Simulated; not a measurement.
# La4As4Br4, a composed functional: a self-consistent calculation at fixed positions

Program: an electronic-structure code (development build), plane waves with its own PAW datasets. The cell is a known structure type with other elements put in, at an estimated volume. It was generated, and needn't be a real material.

## Input

Lengths are in Å, energies in eV and positions fractional. Keys for the starting density, mixing and convergence are left out.

```yaml
crystal:
  lattice:
    - [7.861587, 0.0, 0.0]
    - [0.0, 4.186044, 0.0]
    - [0.0, 0.0, 10.332919]
  atoms:
    - { symbol: La, position: [0.22219, 0.25, 0.34357] }
    - { symbol: La, position: [0.27781, 0.75, 0.84357] }
    - { symbol: La, position: [0.72219, 0.25, 0.15643] }
    - { symbol: La, position: [0.77781, 0.75, 0.65643] }
    - { symbol: As, position: [0.08944, 0.25, 0.03845] }
    - { symbol: As, position: [0.41056, 0.75, 0.53845] }
    - { symbol: As, position: [0.58944, 0.25, 0.46155] }
    - { symbol: As, position: [0.91056, 0.75, 0.96155] }
    - { symbol: Br, position: [0.09344, 0.25, 0.65021] }
    - { symbol: Br, position: [0.40656, 0.75, 0.15021] }
    - { symbol: Br, position: [0.59344, 0.25, 0.84979] }
    - { symbol: Br, position: [0.90656, 0.75, 0.34979] }
kpoints:
  mp_grid: { grid: [3, 4, 2], shift: [0.5, 0.0, 0.5] }
magnetization:
  spin_polarized: false
scf:
  occupations: { method: fermi_dirac, width: 0.0172 }
  lower_state_search: "off"
hamiltonian:
  pseudopotentials: { kind: paw }
  xc: { exchange: r2scan, correlation: pbe }
basis:
  ecutwfc: 500
```

## Result

- Free energy: -55699.6371 eV per cell, -4641.6364 eV per atom (its zero depends on the PAW datasets)
- Energy extrapolated to zero smearing: -55699.6288 eV per cell
- Valence electrons: 132
- k-points at the start of the run: 6
- Spin: not polarised

Electrons near each atom are the smooth valence density's integral over a sphere (radii in Å: La 1.40, As 1.40, Br 1.40). The spheres may overlap, only waves up to 11 Å⁻¹ are summed, and the values aren't ionic charges.

| Atom | Electrons |
|---|---|
| La 1 | 8.13 |
| La 2 | 8.13 |
| La 3 | 8.13 |
| La 4 | 8.13 |
| As 5 | 14.04 |
| As 6 | 14.04 |
| As 7 | 14.04 |
| As 8 | 14.04 |
| Br 9 | 6.15 |
| Br 10 | 6.15 |
| Br 11 | 6.15 |
| Br 12 | 6.15 |

Long-wave Fourier components of the smooth valence density, as its integral over the cell times exp(-iG·r), in electrons:

| h k l | d, Å | Re | Im |
|---|---|---|---|
| 1 0 1 | 6.257 | 30.3 | 0.00 |
| 1 0 -1 | 6.257 | 30.3 | 0.00 |
| 0 0 2 | 5.167 | 28.0 | 0.00 |
| 1 0 2 | 4.318 | 1.43 | 0.00 |
| 1 0 -2 | 4.318 | -1.43 | 0.00 |
| 2 0 0 | 3.931 | 5.08 | 0.00 |
| 0 1 1 | 3.880 | -16.6 | 0.00 |
| 0 1 -1 | 3.880 | 16.6 | 0.00 |
| 2 0 1 | 3.674 | -4.21 | 0.00 |
| 2 0 -1 | 3.674 | 4.21 | 0.00 |
| 1 1 1 | 3.479 | -7.52 | 0.00 |
| 1 1 -1 | 3.479 | -7.52 | 0.00 |
| 1 -1 1 | 3.479 | 7.52 | 0.00 |
| 1 -1 -1 | 3.479 | 7.52 | 0.00 |

This state isn't known to be the ground state.
